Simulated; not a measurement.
# Tb2H2Be2, r2SCAN +U: a self-consistent calculation at fixed positions

Program: an electronic-structure code (development build), plane waves with its own PAW datasets. The cell is a known structure type with other elements put in, at an estimated volume. It was generated, and needn't be a real material.

## Input

Lengths are in Å, energies in eV and positions fractional. Keys for the starting density, mixing and convergence are left out.

```yaml
crystal:
  lattice:
    - [3.582809, 0.0, 0.0]
    - [0.0, 3.582809, 0.0]
    - [0.0, 0.0, 6.08290952]
  atoms:
    - { symbol: Tb, position: [0.0, 0.5, 0.199], spin: 4.2 }
    - { symbol: Tb, position: [0.5, 0.0, 0.801], spin: -4.2 }
    - { symbol: H, position: [0.0, 0.0, 0.0] }
    - { symbol: H, position: [0.5, 0.5, 0.0] }
    - { symbol: Be, position: [0.0, 0.5, 0.66] }
    - { symbol: Be, position: [0.5, 0.0, 0.34] }
  symmetry: { detect: false, time_reversal: true }
kpoints:
  mp_grid: { grid: [5, 5, 3], shift: [0.5, 0.5, 0.5] }
magnetization:
  spin_polarized: true
scf:
  occupations: { method: gaussian, width: 0.015 }
hamiltonian:
  pseudopotentials: { kind: paw }
  xc: r2scan
  hubbard:
    projectors: all-electron-ortho-atomic
    sites: [{ species: Tb, l: f, u: 7.84, j: 0.58 }]
basis:
  ecutwfc: 500
```

## Result

- Free energy: -20131.0818 eV per cell, -3355.1803 eV per atom (its zero depends on the PAW datasets)
- Energy extrapolated to zero smearing: -20131.0815 eV per cell
- Valence electrons: 44
- k-points at the start of the run: 38
- Spin: collinear
- Total spin moment of the cell: about 0.0 μB

Electrons near each atom are the smooth valence density's integral over a sphere (radii in Å: Tb 1.40, H 0.66, Be 1.31). The spheres may overlap, only waves up to 11 Å⁻¹ are summed, and the values aren't ionic charges. The spin moments are the program's own, from other spheres that don't overlap.

| Atom | Electrons | Spin moment, μB |
|---|---|---|
| Tb 1 | 16.94 | 6.01 |
| Tb 2 | 16.94 | -6.01 |
| H 3 | 0.72 | 0.00 |
| H 4 | 0.72 | 0.00 |
| Be 5 | 1.71 | -0.16 |
| Be 6 | 1.71 | 0.16 |

Long-wave Fourier components of the smooth valence density, as its integral over the cell times exp(-iG·r), in electrons:

| h k l | d, Å | Re | Im |
|---|---|---|---|
| 0 0 1 | 6.083 | 10.6 | 0.00 |
| 0 1 1 | 3.087 | 0.00 | 21.3 |
| 0 1 -1 | 3.087 | 0.00 | -21.3 |
| 1 0 1 | 3.087 | 0.00 | -21.3 |
| 1 0 -1 | 3.087 | 0.00 | 21.3 |
| 0 0 2 | 3.042 | -17.6 | 0.00 |
| 1 1 0 | 2.533 | -19.0 | 0.00 |
| 1 -1 0 | 2.533 | -19.0 | 0.00 |
| 1 1 1 | 2.339 | -4.56 | 0.00 |
| 1 1 -1 | 2.339 | -4.56 | 0.00 |
| 1 -1 1 | 2.339 | -4.56 | 0.00 |
| 1 -1 -1 | 2.339 | -4.56 | 0.00 |
| 0 1 2 | 2.319 | 0.00 | 11.1 |
| 0 1 -2 | 2.319 | 0.00 | -11.1 |

This state isn't known to be the ground state. An open f shell has many self-consistent states, and a run often ends in a higher one.
